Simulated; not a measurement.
# Nb2Er2O8, PBE: a self-consistent calculation at fixed positions

Program: an electronic-structure code (development build), plane waves with its own PAW datasets. The cell is a known structure type with other elements put in, at an estimated volume. It was generated, and needn't be a real material.

## Input

Lengths are in Å, energies in eV and positions fractional. Keys for the starting density, mixing and convergence are left out.

```yaml
crystal:
  lattice:
    - [5.241526, 0.0, 0.0]
    - [0.0, 5.393124, 0.0]
    - [-0.567125, 0.0, 5.024334]
  atoms:
    - { symbol: Nb, position: [0.25, 0.3049, 0.0] }
    - { symbol: Nb, position: [0.75, 0.6951, 0.0] }
    - { symbol: Er, position: [0.25, 0.7662, 0.5] }
    - { symbol: Er, position: [0.75, 0.2338, 0.5] }
    - { symbol: O, position: [0.4947, 0.4351, 0.2692] }
    - { symbol: O, position: [0.0053, 0.4351, 0.7308] }
    - { symbol: O, position: [0.5053, 0.5649, 0.7308] }
    - { symbol: O, position: [0.9947, 0.5649, 0.2692] }
    - { symbol: O, position: [0.0981, 0.0832, 0.2507] }
    - { symbol: O, position: [0.4019, 0.0832, 0.7493] }
    - { symbol: O, position: [0.9019, 0.9168, 0.7493] }
    - { symbol: O, position: [0.5981, 0.9168, 0.2507] }
kpoints:
  mp_grid: { grid: [4, 4, 4], shift: [0.0, 0.5, 0.0] }
magnetization:
  spin_polarized: false
scf:
  occupations: { method: fermi_dirac }
  lower_state_search: "off"
hamiltonian:
  pseudopotentials: { kind: paw }
  xc: pbe
basis:
  ecutwfc: 420
```

## Result

- Free energy: -37827.2258 eV per cell, -3152.2688 eV per atom (its zero depends on the PAW datasets)
- Energy extrapolated to zero smearing: -37826.6021 eV per cell
- Valence electrons: 118
- k-points at the start of the run: 20
- Spin: not polarised

Electrons near each atom are the smooth valence density's integral over a sphere (radii in Å: Nb 1.40, Er 1.40, O 0.95). The spheres may overlap, only waves up to 11 Å⁻¹ are summed, and the values aren't ionic charges.

| Atom | Electrons |
|---|---|
| Nb 1 | 11.94 |
| Nb 2 | 11.94 |
| Er 3 | 20.44 |
| Er 4 | 20.44 |
| O 5 | 5.84 |
| O 6 | 5.84 |
| O 7 | 5.84 |
| O 8 | 5.84 |
| O 9 | 5.69 |
| O 10 | 5.69 |
| O 11 | 5.69 |
| O 12 | 5.69 |

Long-wave Fourier components of the smooth valence density, as its integral over the cell times exp(-iG·r), in electrons:

| h k l | d, Å | Re | Im |
|---|---|---|---|
| 0 1 0 | 5.393 | -3.96 | 0.00 |
| 0 0 1 | 5.024 | -20.0 | 0.00 |
| 1 1 0 | 3.747 | 11.1 | 0.00 |
| 1 -1 0 | 3.747 | -11.1 | 0.00 |
| 0 1 1 | 3.676 | -6.50 | 0.00 |
| 0 1 -1 | 3.676 | -6.50 | 0.00 |
| 1 1 -1 | 3.127 | -42.3 | 0.00 |
| 1 -1 -1 | 3.127 | 42.3 | 0.00 |
| 1 1 1 | 2.894 | -40.3 | 0.00 |
| 1 -1 1 | 2.894 | 40.3 | 0.00 |
| 0 2 0 | 2.697 | -15.6 | 0.00 |
| 2 0 0 | 2.604 | -15.8 | 0.00 |
| 0 0 2 | 2.512 | 5.02 | 0.00 |
| 2 0 -1 | 2.426 | 26.1 | 0.00 |

This state isn't known to be the ground state.
